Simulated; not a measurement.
# NiGa8N9, PBEsol: a self-consistent calculation at fixed positions

Program: an electronic-structure code (development build), plane waves with its own PAW datasets. The cell is a slab in vacuum. It was generated, and needn't be a real material.

## Input

Lengths are in Å, energies in eV and positions fractional. Keys for the starting density, mixing and convergence are left out.

```yaml
crystal:
  lattice:
    - [9.81482567, 0.0, 0.0]
    - [-4.90741284, 8.49988837, 0.0]
    - [0.0, 0.0, 12.0]
  atoms:
    - { symbol: Ni, position: [0.0, 0.0, 0.5], spin: 3.0 }
    - { symbol: Ga, position: [0.0, 0.333333333, 0.5] }
    - { symbol: Ga, position: [0.0, 0.666666667, 0.5] }
    - { symbol: Ga, position: [0.333333333, 0.0, 0.5] }
    - { symbol: Ga, position: [0.333333333, 0.333333333, 0.5] }
    - { symbol: Ga, position: [0.333333333, 0.666666667, 0.5] }
    - { symbol: Ga, position: [0.666666667, 0.0, 0.5] }
    - { symbol: Ga, position: [0.666666667, 0.333333333, 0.5] }
    - { symbol: Ga, position: [0.666666667, 0.666666667, 0.5] }
    - { symbol: "N", position: [0.111867923, 0.223735846, 0.5] }
    - { symbol: "N", position: [0.111111111, 0.555555556, 0.5] }
    - { symbol: "N", position: [0.111867923, 0.888132077, 0.5] }
    - { symbol: "N", position: [0.444444444, 0.222222222, 0.5] }
    - { symbol: "N", position: [0.444444444, 0.555555556, 0.5] }
    - { symbol: "N", position: [0.444444444, 0.888888889, 0.5] }
    - { symbol: "N", position: [0.777777778, 0.222222222, 0.5] }
    - { symbol: "N", position: [0.777777778, 0.555555556, 0.5] }
    - { symbol: "N", position: [0.776264154, 0.888132077, 0.5] }
kpoints:
  mp_grid: { grid: [2, 2, 1], shift: [0.0, 0.0, 0.0] }
magnetization:
  spin_polarized: true
scf:
  occupations: { method: fermi_dirac, width: 0.0128 }
hamiltonian:
  pseudopotentials: { kind: paw }
  xc: pbesol
basis:
  ecutwfc: 420
```

## Result

- Free energy: -39154.9260 eV per cell, -2175.2737 eV per atom (its zero depends on the PAW datasets)
- Energy extrapolated to zero smearing: -39154.9214 eV per cell
- Valence electrons: 167
- k-points at the start of the run: 4 (the crystal's symmetry wasn't imposed)
- Spin: collinear
- Total spin moment of the cell: about 3.0 μB

Electrons near each atom are the smooth valence density's integral over a sphere (radii in Å: Ni 1.38, Ga 1.40, N 1.02). The spheres may overlap, only waves up to 11 Å⁻¹ are summed, and the values aren't ionic charges. The spin moments are the program's own, from other spheres that don't overlap.

| Atom | Electrons | Spin moment, μB |
|---|---|---|
| Ni 1 | 17.88 | 1.52 |
| Ga 2 | 12.74 | 0.01 |
| Ga 3 | 12.74 | 0.01 |
| Ga 4 | 12.74 | 0.01 |
| Ga 5 | 12.74 | 0.01 |
| Ga 6 | 12.73 | 0.00 |
| Ga 7 | 12.74 | 0.01 |
| Ga 8 | 12.73 | 0.00 |
| Ga 9 | 12.74 | 0.01 |
| N 10 | 4.85 | 0.26 |
| N 11 | 4.90 | 0.04 |
| N 12 | 4.85 | 0.26 |
| N 13 | 4.91 | 0.01 |
| N 14 | 4.90 | 0.04 |
| N 15 | 4.90 | 0.04 |
| N 16 | 4.91 | 0.01 |
| N 17 | 4.91 | 0.01 |
| N 18 | 4.85 | 0.26 |

Long-wave Fourier components of the smooth valence density, as its integral over the cell times exp(-iG·r), in electrons:

| h k l | d, Å | Re | Im |
|---|---|---|---|
| 0 0 1 | 12.000 | -163 | 0.00 |
| 0 1 0 | 8.500 | 4.99 | 0.02 |
| 1 -1 0 | 8.500 | 4.99 | 0.02 |
| 1 0 0 | 8.500 | 4.99 | -0.02 |
| 0 1 1 | 6.936 | -4.93 | -0.02 |
| 0 1 -1 | 6.936 | -4.93 | -0.02 |
| 1 -1 1 | 6.936 | -4.93 | -0.02 |
| 1 -1 -1 | 6.936 | -4.93 | -0.02 |
| 1 0 1 | 6.936 | -4.93 | 0.02 |
| 1 0 -1 | 6.936 | -4.93 | 0.02 |
| 0 0 2 | 6.000 | 150 | 0.00 |
| 1 -2 0 | 4.907 | 4.89 | 0.00 |
| 1 1 0 | 4.907 | 4.90 | 0.00 |
| 2 -1 0 | 4.907 | 4.89 | 0.00 |

This state isn't known to be the ground state.
